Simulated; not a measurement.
# Li4P4H8O8, a composed functional: a self-consistent calculation at fixed positions

Program: an electronic-structure code (development build), plane waves with its own PAW datasets. The cell is strained, with displaced atoms. It was generated, and needn't be a real material.

## Input

Lengths are in Å, energies in eV and positions fractional. Keys for the starting density, mixing and convergence are left out.

```yaml
crystal:
  lattice:
    - [2.42201, 2.684766, 6.278262]
    - [4.492986, -2.529204, -0.143207]
    - [2.249926, 5.218097, -6.365956]
  atoms:
    - { symbol: Li, position: [0.128338, 0.8621, 0.125715] }
    - { symbol: Li, position: [0.612089, 0.386467, 0.61163] }
    - { symbol: Li, position: [0.378289, 0.618369, 0.386271] }
    - { symbol: Li, position: [0.86449, 0.112046, 0.889834] }
    - { symbol: P, position: [0.040288, 0.574304, 0.787338] }
    - { symbol: P, position: [0.535281, 0.067523, 0.269818] }
    - { symbol: P, position: [0.460501, 0.931958, 0.736642] }
    - { symbol: P, position: [0.951525, 0.421833, 0.232784] }
    - { symbol: H, position: [0.027998, 0.663861, 0.610173] }
    - { symbol: H, position: [0.547262, 0.121253, 0.092286] }
    - { symbol: H, position: [0.285173, 0.048043, 0.700868] }
    - { symbol: H, position: [0.793529, 0.536788, 0.200837] }
    - { symbol: H, position: [0.452403, 0.873265, 0.885242] }
    - { symbol: H, position: [0.965219, 0.37312, 0.384993] }
    - { symbol: H, position: [0.248702, 0.457589, 0.803215] }
    - { symbol: H, position: [0.747816, 0.964373, 0.310192] }
    - { symbol: O, position: [0.018744, 0.797576, 0.887637] }
    - { symbol: O, position: [0.52647, 0.290797, 0.383973] }
    - { symbol: O, position: [0.476453, 0.698643, 0.613755] }
    - { symbol: O, position: [0.989664, 0.209422, 0.133052] }
    - { symbol: O, position: [0.398826, 0.88604, 0.238813] }
    - { symbol: O, position: [0.888316, 0.402196, 0.744369] }
    - { symbol: O, position: [0.097404, 0.628284, 0.264357] }
    - { symbol: O, position: [0.588678, 0.110781, 0.762125] }
kpoints:
  mp_grid: { grid: [3, 4, 3], shift: [0.5, 0.5, 0.0] }
magnetization:
  spin_polarized: false
scf:
  occupations: { method: fermi_dirac }
  lower_state_search: "off"
hamiltonian:
  pseudopotentials: { kind: paw }
  xc: { exchange: r2scan, correlation: pbe }
basis:
  ecutwfc: 500
```

## Result

- Free energy: -8543.8488 eV per cell, -355.9937 eV per atom (its zero depends on the PAW datasets)
- Energy extrapolated to zero smearing: -8543.8488 eV per cell
- Valence electrons: 88
- k-points at the start of the run: 18
- Spin: not polarised

Electrons near each atom are the smooth valence density's integral over a sphere (radii in Å: Li 1.40, P 1.39, H 0.66, O 0.95). The spheres may overlap, only waves up to 11 Å⁻¹ are summed, and the values aren't ionic charges.

| Atom | Electrons |
|---|---|
| Li 1 | 3.97 |
| Li 2 | 3.87 |
| Li 3 | 3.77 |
| Li 4 | 3.49 |
| P 5 | 8.62 |
| P 6 | 8.58 |
| P 7 | 8.87 |
| P 8 | 8.73 |
| H 9 | 0.70 |
| H 10 | 0.69 |
| H 11 | 0.89 |
| H 12 | 0.99 |
| H 13 | 0.86 |
| H 14 | 0.89 |
| H 15 | 0.68 |
| H 16 | 0.72 |
| O 17 | 6.06 |
| O 18 | 5.99 |
| O 19 | 5.91 |
| O 20 | 6.06 |
| O 21 | 6.14 |
| O 22 | 6.07 |
| O 23 | 5.99 |
| O 24 | 6.21 |

Long-wave Fourier components of the smooth valence density, as its integral over the cell times exp(-iG·r), in electrons:

| h k l | d, Å | Re | Im |
|---|---|---|---|
| 0 0 1 | 8.048 | 0.06 | -0.80 |
| 1 0 0 | 6.816 | -0.59 | -0.13 |
| 1 0 -1 | 6.329 | 28.5 | 1.70 |
| 0 1 0 | 5.138 | 0.03 | 1.14 |
| 1 0 1 | 4.519 | 9.86 | -1.92 |
| 0 1 -1 | 4.375 | 11.4 | 0.73 |
| 0 1 1 | 4.287 | 8.07 | -0.25 |
| 1 1 0 | 4.255 | 1.32 | 0.44 |
| 1 1 -1 | 4.168 | -0.36 | 1.34 |
| 1 0 -2 | 4.107 | -0.12 | -0.51 |
| 0 0 2 | 4.024 | -30.0 | 1.47 |
| 1 -1 0 | 3.966 | -29.5 | -2.19 |
| 1 -1 -1 | 3.832 | -1.85 | -0.85 |
| 2 0 -1 | 3.591 | 0.75 | 0.46 |

This state isn't known to be the ground state.
